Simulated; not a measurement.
# Er2B6Mo, PBE: a self-consistent calculation at fixed positions

Program: an electronic-structure code (development build), plane waves with its own PAW datasets. The cell is a crystal's, with a point defect. It was generated, and needn't be a real material.

## Input

Lengths are in Å, energies in eV and positions fractional. Keys for the starting density, mixing and convergence are left out.

```yaml
crystal:
  lattice:
    - [7.011651, -0.071476, 0.082791]
    - [-0.033173, 3.224592, -0.040942]
    - [-1.055989, -0.057252, 5.350833]
  atoms:
    - { symbol: Er, position: [0.295562, 0.269438, 0.817061] }
    - { symbol: Er, position: [0.721626, 0.751768, 0.177796] }
    - { symbol: B, position: [0.976293, 0.241423, 0.406152] }
    - { symbol: B, position: [0.010203, 0.733479, 0.611065] }
    - { symbol: Mo, position: [0.760158, 0.249065, 0.679529] }
    - { symbol: B, position: [0.990969, 0.263947, 0.093827] }
    - { symbol: B, position: [0.999608, 0.786047, 0.917093] }
    - { symbol: B, position: [0.476619, 0.264195, 0.405349] }
    - { symbol: B, position: [0.522558, 0.755269, 0.589337] }
kpoints:
  mp_grid: { grid: [3, 6, 4], shift: [0.5, 0.5, 0.0] }
magnetization:
  spin_polarized: false
scf:
  occupations: { method: fermi_dirac }
  lower_state_search: "off"
hamiltonian:
  pseudopotentials: { kind: paw }
  xc: pbe
basis:
  ecutwfc: 420
```

## Result

- Free energy: -30064.1832 eV per cell, -3340.4648 eV per atom (its zero depends on the PAW datasets)
- Energy extrapolated to zero smearing: -30063.6473 eV per cell
- Valence electrons: 76
- k-points at the start of the run: 36
- Spin: not polarised

Electrons near each atom are the smooth valence density's integral over a sphere (radii in Å: Er 1.40, B 1.15, Mo 1.40). The spheres may overlap, only waves up to 11 Å⁻¹ are summed, and the values aren't ionic charges.

| Atom | Electrons |
|---|---|
| Er 1 | 20.06 |
| Er 2 | 20.20 |
| B 3 | 2.99 |
| B 4 | 3.04 |
| Mo 5 | 12.80 |
| B 6 | 2.99 |
| B 7 | 3.11 |
| B 8 | 2.69 |
| B 9 | 2.89 |

Long-wave Fourier components of the smooth valence density, as its integral over the cell times exp(-iG·r), in electrons:

| h k l | d, Å | Re | Im |
|---|---|---|---|
| 1 0 0 | 6.893 | -3.11 | 13.2 |
| 0 0 1 | 5.362 | 7.29 | 10.5 |
| 1 0 -1 | 4.665 | -21.9 | -2.84 |
| 1 0 1 | 3.901 | 20.8 | -4.48 |
| 2 0 0 | 3.447 | -27.0 | 4.54 |
| 0 1 0 | 3.223 | -1.56 | -8.05 |
| 2 0 -1 | 3.175 | 2.07 | 6.54 |
| 1 -1 0 | 2.948 | 20.9 | 0.88 |
| 1 1 0 | 2.892 | -19.3 | 2.94 |
| 0 1 -1 | 2.794 | -27.6 | 4.95 |
| 0 1 1 | 2.732 | 26.5 | 1.91 |
| 2 0 1 | 2.685 | -19.7 | -4.40 |
| 0 0 2 | 2.681 | -19.1 | -5.84 |
| 1 0 -2 | 2.668 | -20.8 | -2.12 |

This state isn't known to be the ground state.
